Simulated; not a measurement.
# Ag4Na2O4I2Bi2Ba2, RPBE: a self-consistent calculation at fixed positions

Program: an electronic-structure code (development build), plane waves with its own PAW datasets. The cell is a stack of two films. It was generated, and needn't be a real material.

## Input

Lengths are in Å, energies in eV and positions fractional. Keys for the starting density, mixing and convergence are left out.

```yaml
crystal:
  lattice:
    - [5.915597, -0.004135, -0.119253]
    - [0.170718, 5.631295, 0.061534]
    - [-0.234175, 0.125408, 11.119386]
  atoms:
    - { symbol: Ag, position: [0.836321, 0.53989, 0.167469] }
    - { symbol: Ag, position: [0.529147, 0.163277, 0.30191] }
    - { symbol: Ag, position: [0.513441, 0.535779, 0.021221] }
    - { symbol: Ag, position: [0.197194, 0.26327, 0.152578] }
    - { symbol: Na, position: [0.253581, 0.787453, 0.240055] }
    - { symbol: Na, position: [0.765635, 0.944421, 0.088878] }
    - { symbol: O, position: [0.812714, 0.087366, 0.586036] }
    - { symbol: O, position: [0.282354, 0.629978, 0.550553] }
    - { symbol: O, position: [0.765378, 0.572161, 0.580378] }
    - { symbol: O, position: [0.261683, 0.106998, 0.558726] }
    - { symbol: I, position: [0.515462, 0.86538, 0.912261] }
    - { symbol: I, position: [0.044768, 0.377725, 0.895506] }
    - { symbol: Bi, position: [0.491102, 0.861653, 0.441528] }
    - { symbol: Bi, position: [0.035993, 0.884985, 0.655643] }
    - { symbol: Ba, position: [0.521704, 0.339984, 0.692397] }
    - { symbol: Ba, position: [0.097448, 0.382903, 0.434946] }
kpoints:
  mp_grid: { grid: [3, 3, 2], shift: [0.5, 0.0, 0.5] }
magnetization:
  spin_polarized: false
scf:
  occupations: { method: fermi_dirac }
  lower_state_search: "off"
hamiltonian:
  pseudopotentials: { kind: paw }
  xc: rpbe
basis:
  ecutwfc: 420
```

## Result

- Free energy: -87431.3367 eV per cell, -5464.4585 eV per atom (its zero depends on the PAW datasets)
- Energy extrapolated to zero smearing: -87431.2607 eV per cell
- Valence electrons: 202
- k-points at the start of the run: 9
- Spin: not polarised

Electrons near each atom are the smooth valence density's integral over a sphere (radii in Å: Ag 1.40, Na 1.40, O 0.95, I 1.40, Bi 1.40, Ba 1.40). The spheres may overlap, only waves up to 11 Å⁻¹ are summed, and the values aren't ionic charges.

| Atom | Electrons |
|---|---|
| Ag 1 | 18.19 |
| Ag 2 | 18.35 |
| Ag 3 | 18.48 |
| Ag 4 | 18.13 |
| Na 5 | 8.49 |
| Na 6 | 8.60 |
| O 7 | 5.76 |
| O 8 | 5.71 |
| O 9 | 5.53 |
| O 10 | 5.74 |
| I 11 | 15.52 |
| I 12 | 15.12 |
| Bi 13 | 12.95 |
| Bi 14 | 13.12 |
| Ba 15 | 7.50 |
| Ba 16 | 7.66 |

Long-wave Fourier components of the smooth valence density, as its integral over the cell times exp(-iG·r), in electrons:

| h k l | d, Å | Re | Im |
|---|---|---|---|
| 0 0 1 | 11.110 | 12.6 | -24.2 |
| 1 0 0 | 5.909 | -19.4 | -6.55 |
| 0 1 0 | 5.630 | -8.74 | -5.27 |
| 0 0 2 | 5.555 | 12.6 | -25.3 |
| 1 0 -1 | 5.310 | -1.67 | -3.52 |
| 1 0 1 | 5.129 | -4.87 | 21.4 |
| 0 1 1 | 5.069 | -39.2 | 3.52 |
| 0 1 -1 | 4.977 | -14.2 | -7.33 |
| 1 1 0 | 4.139 | -28.5 | -16.5 |
| 1 0 -2 | 4.135 | -22.4 | 29.6 |
| 1 -1 0 | 4.016 | -2.47 | 8.37 |
| 0 1 2 | 4.000 | -7.21 | 27.6 |
| 1 0 2 | 3.965 | -6.90 | -24.0 |
| 0 1 -2 | 3.910 | -9.72 | 6.63 |

This state isn't known to be the ground state.
